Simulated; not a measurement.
# I4Tl2Ag2, a composed functional: a self-consistent calculation at fixed positions

Program: an electronic-structure code (development build), plane waves with its own PAW datasets. The cell is strained, with displaced atoms. It was generated, and needn't be a real material.

## Input

Lengths are in Å, energies in eV and positions fractional. Keys for the starting density, mixing and convergence are left out.

```yaml
crystal:
  lattice:
    - [-4.262637, 4.262666, 3.915125]
    - [4.26251, -4.262497, 3.914803]
    - [4.262507, 4.262367, -3.91494]
  atoms:
    - { symbol: I, position: [0.658257, 0.097529, 0.835291] }
    - { symbol: I, position: [0.136607, 0.316166, 0.421457] }
    - { symbol: I, position: [0.267319, 0.827678, 0.130126] }
    - { symbol: I, position: [0.882667, 0.728881, 0.570484] }
    - { symbol: Tl, position: [0.230405, 0.229383, 0.989743] }
    - { symbol: Tl, position: [0.706421, 0.784505, 0.031123] }
    - { symbol: Ag, position: [0.16804, 0.694957, 0.447111] }
    - { symbol: Ag, position: [0.761793, 0.203548, 0.508542] }
kpoints:
  mp_grid: { grid: [3, 3, 3], shift: [0.0, 0.0, 0.0] }
magnetization:
  spin_polarized: false
scf:
  occupations: { method: tetrahedron }
  lower_state_search: "off"
hamiltonian:
  pseudopotentials: { kind: paw }
  xc: { exchange: r2scan, correlation: pbesol }
basis:
  ecutwfc: 500
```

## Result

- Free energy: -68325.3803 eV per cell, -8540.6725 eV per atom (its zero depends on the PAW datasets)
- Valence electrons: 132
- k-points at the start of the run: 14
- Spin: not polarised

Electrons near each atom are the smooth valence density's integral over a sphere (radii in Å: I 1.40, Tl 1.40, Ag 1.40). The spheres may overlap, only waves up to 11 Å⁻¹ are summed, and the values aren't ionic charges.

| Atom | Electrons |
|---|---|
| I 1 | 15.13 |
| I 2 | 15.18 |
| I 3 | 15.10 |
| I 4 | 15.18 |
| Tl 5 | 11.15 |
| Tl 6 | 11.16 |
| Ag 7 | 18.14 |
| Ag 8 | 17.88 |

Long-wave Fourier components of the smooth valence density, as its integral over the cell times exp(-iG·r), in electrons:

| h k l | d, Å | Re | Im |
|---|---|---|---|
| 1 -1 0 | 6.028 | -25.0 | 9.38 |
| 0 0 1 | 6.028 | -20.3 | -4.76 |
| 1 0 0 | 5.767 | 18.7 | -1.67 |
| 1 0 -1 | 5.767 | -0.38 | 1.33 |
| 0 1 0 | 5.767 | 13.7 | 5.22 |
| 0 1 -1 | 5.767 | 8.95 | -5.04 |
| 1 -1 1 | 4.263 | 22.0 | 1.81 |
| 1 -1 -1 | 4.263 | 17.6 | -2.47 |
| 1 1 -1 | 3.915 | 2.92 | -12.2 |
| 2 -1 0 | 3.428 | 1.80 | -3.66 |
| 2 -1 -1 | 3.428 | -36.4 | -5.68 |
| 1 0 1 | 3.428 | -52.8 | -10.9 |
| 1 0 -2 | 3.428 | 11.4 | -0.72 |
| 1 -2 0 | 3.428 | -40.7 | 4.35 |

This state isn't known to be the ground state.
